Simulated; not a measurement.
# Ca2In4P4, PBE: a self-consistent calculation at fixed positions

Program: an electronic-structure code (development build), plane waves with its own PAW datasets. The cell matches entry 2017323 of the Crystallography Open Database, at 0.970 times its volume per atom.

## Input

Lengths are in Å, energies in eV and positions fractional. Keys for the starting density, mixing and convergence are left out.

```yaml
crystal:
  lattice:
    - [1.990938, 3.448402, 0.0]
    - [-1.990938, 3.448402, 0.0]
    - [0.0, 0.0, 17.234338]
  atoms:
    - { symbol: Ca, position: [0.0, 0.0, 0.5] }
    - { symbol: Ca, position: [0.0, 0.0, 0.0] }
    - { symbol: In, position: [0.6667, 0.6666, 0.32934] }
    - { symbol: In, position: [0.3334, 0.3333, 0.82934] }
    - { symbol: In, position: [0.6667, 0.6666, 0.17066] }
    - { symbol: In, position: [0.3333, 0.3333, 0.67066] }
    - { symbol: P, position: [0.3333, 0.3334, 0.39679] }
    - { symbol: P, position: [0.6666, 0.6667, 0.89679] }
    - { symbol: P, position: [0.3333, 0.3334, 0.10321] }
    - { symbol: P, position: [0.6667, 0.6667, 0.60321] }
kpoints:
  mp_grid: { grid: [5, 5, 1], shift: [0.0, 0.0, 0.0] }
magnetization:
  spin_polarized: false
scf:
  occupations: { method: fermi_dirac }
  lower_state_search: "off"
hamiltonian:
  pseudopotentials: { kind: paw }
  xc: pbe
basis:
  ecutwfc: 420
```

## Result

- Free energy: -29053.6703 eV per cell, -2905.3670 eV per atom (its zero depends on the PAW datasets)
- Energy extrapolated to zero smearing: -29053.6678 eV per cell
- Valence electrons: 92
- k-points at the start of the run: 9
- Spin: not polarised

Electrons near each atom are the smooth valence density's integral over a sphere (radii in Å: Ca 1.40, In 1.40, P 1.39). The spheres may overlap, only waves up to 11 Å⁻¹ are summed, and the values aren't ionic charges.

| Atom | Electrons |
|---|---|
| Ca 1 | 8.49 |
| Ca 2 | 8.49 |
| In 3 | 11.56 |
| In 4 | 11.56 |
| In 5 | 11.56 |
| In 6 | 11.56 |
| P 7 | 4.63 |
| P 8 | 4.63 |
| P 9 | 4.63 |
| P 10 | 4.63 |

Long-wave Fourier components of the smooth valence density, as its integral over the cell times exp(-iG·r), in electrons:

| h k l | d, Å | Re | Im |
|---|---|---|---|
| 0 0 2 | 8.617 | -3.04 | 0.00 |
| 0 0 4 | 4.309 | -12.1 | 0.00 |
| 0 1 0 | 3.448 | -9.35 | 0.00 |
| 1 0 0 | 3.448 | -9.35 | 0.00 |
| 1 1 0 | 3.448 | -9.35 | 0.00 |
| 0 1 1 | 3.381 | 20.5 | 0.01 |
| 0 1 -1 | 3.381 | -20.5 | -0.01 |
| 1 0 1 | 3.381 | 20.5 | 0.00 |
| 1 0 -1 | 3.381 | -20.5 | 0.01 |
| 1 1 1 | 3.381 | -20.5 | 0.00 |
| 1 1 -1 | 3.381 | 20.5 | 0.01 |
| 0 1 2 | 3.202 | 19.4 | 0.00 |
| 0 1 -2 | 3.202 | 19.4 | 0.00 |
| 1 0 2 | 3.202 | 19.4 | -0.01 |

This state isn't known to be the ground state.
